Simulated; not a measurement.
# La2NiCoO2P2, r2SCAN with spin-orbit coupling: a self-consistent calculation at fixed positions

Program: an electronic-structure code (development build), plane waves with its own PAW datasets. The cell is a crystal's, with a point defect. It was generated, and needn't be a real material.

## Input

Lengths are in Å, energies in eV and positions fractional. Keys for the starting density, mixing and convergence are left out.

```yaml
crystal:
  lattice:
    - [3.96187, 0.009604, -0.01111]
    - [0.009604, 3.935798, -0.013771]
    - [-0.022241, -0.027568, 7.960625]
  atoms:
    - { symbol: La, position: [0.223546, 0.259179, 0.173633] }
    - { symbol: La, position: [0.755324, 0.767046, 0.855084] }
    - { symbol: Ni, position: [0.742835, 0.253591, 0.502735], spin: 2, spin_axis: [-0.00279, -0.00346, 0.99999] }
    - { symbol: Co, position: [0.283198, 0.746441, 0.499742], spin: -3, spin_axis: [-0.00279, -0.00346, 0.99999] }
    - { symbol: O, position: [0.767362, 0.279831, 0.996441] }
    - { symbol: O, position: [0.224026, 0.733032, 0.999199] }
    - { symbol: P, position: [0.290996, 0.263031, 0.626634] }
    - { symbol: P, position: [0.750457, 0.750721, 0.357147] }
kpoints:
  mp_grid: { grid: [5, 5, 3], shift: [0.0, 0.5, 0.0] }
magnetization:
  noncollinear: true
  spin_orbit: true
scf:
  occupations: { method: fermi_dirac }
hamiltonian:
  pseudopotentials: { kind: paw_fr }
  xc: r2scan
basis:
  ecutwfc: 500
```

## Result

- Free energy: -26140.8819 eV per cell, -3267.6102 eV per atom (its zero depends on the PAW datasets)
- Energy extrapolated to zero smearing: -26140.8263 eV per cell
- Valence electrons: 79
- k-points at the start of the run: 75
- Spin: spinor wavefunctions
- Total spin moment of the cell: about (0.0, 0.0, -1.2) μB

Electrons near each atom are the smooth valence density's integral over a sphere (radii in Å: La 1.40, Ni 1.38, Co 1.39, O 0.95, P 1.39). The spheres may overlap, only waves up to 11 Å⁻¹ are summed, and the values aren't ionic charges. The spin moments are the program's own, under a smooth weight round each atom that overlaps its neighbours', so an atom can show some of a neighbour's spin and they needn't add up to the total.

| Atom | Electrons | Spin moment (x, y, z), μB |
|---|---|---|
| La 1 | 8.30 | 0.00, 0.00, -0.01 |
| La 2 | 8.43 | 0.00, 0.00, 0.00 |
| Ni 3 | 18.20 | 0.00, 0.00, -0.21 |
| Co 4 | 17.17 | 0.00, 0.00, -0.92 |
| O 5 | 5.79 | 0.00, 0.00, 0.00 |
| O 6 | 5.78 | 0.00, 0.00, 0.00 |
| P 7 | 5.13 | 0.00, 0.00, -0.04 |
| P 8 | 4.91 | 0.00, 0.00, -0.04 |

Long-wave Fourier components of the smooth valence density, as its integral over the cell times exp(-iG·r), in electrons:

| h k l | d, Å | Re | Im |
|---|---|---|---|
| 0 0 1 | 7.960 | -17.5 | -0.76 |
| 0 0 2 | 3.980 | 34.2 | 0.68 |
| 1 0 0 | 3.962 | -1.77 | 1.55 |
| 0 1 0 | 3.936 | -2.12 | -0.93 |
| 1 0 -1 | 3.555 | 11.2 | 0.79 |
| 1 0 1 | 3.539 | 0.40 | -1.38 |
| 0 1 -1 | 3.538 | 4.17 | 1.51 |
| 0 1 1 | 3.518 | -5.11 | 2.56 |
| 1 0 -2 | 2.816 | 6.72 | 2.03 |
| 0 1 -2 | 2.808 | 7.91 | -0.77 |
| 1 0 2 | 2.800 | -11.2 | 2.15 |
| 1 1 0 | 2.799 | 23.5 | -1.41 |
| 0 1 2 | 2.789 | -11.4 | 0.49 |
| 1 -1 0 | 2.785 | -23.6 | 2.09 |

This state isn't known to be the ground state.
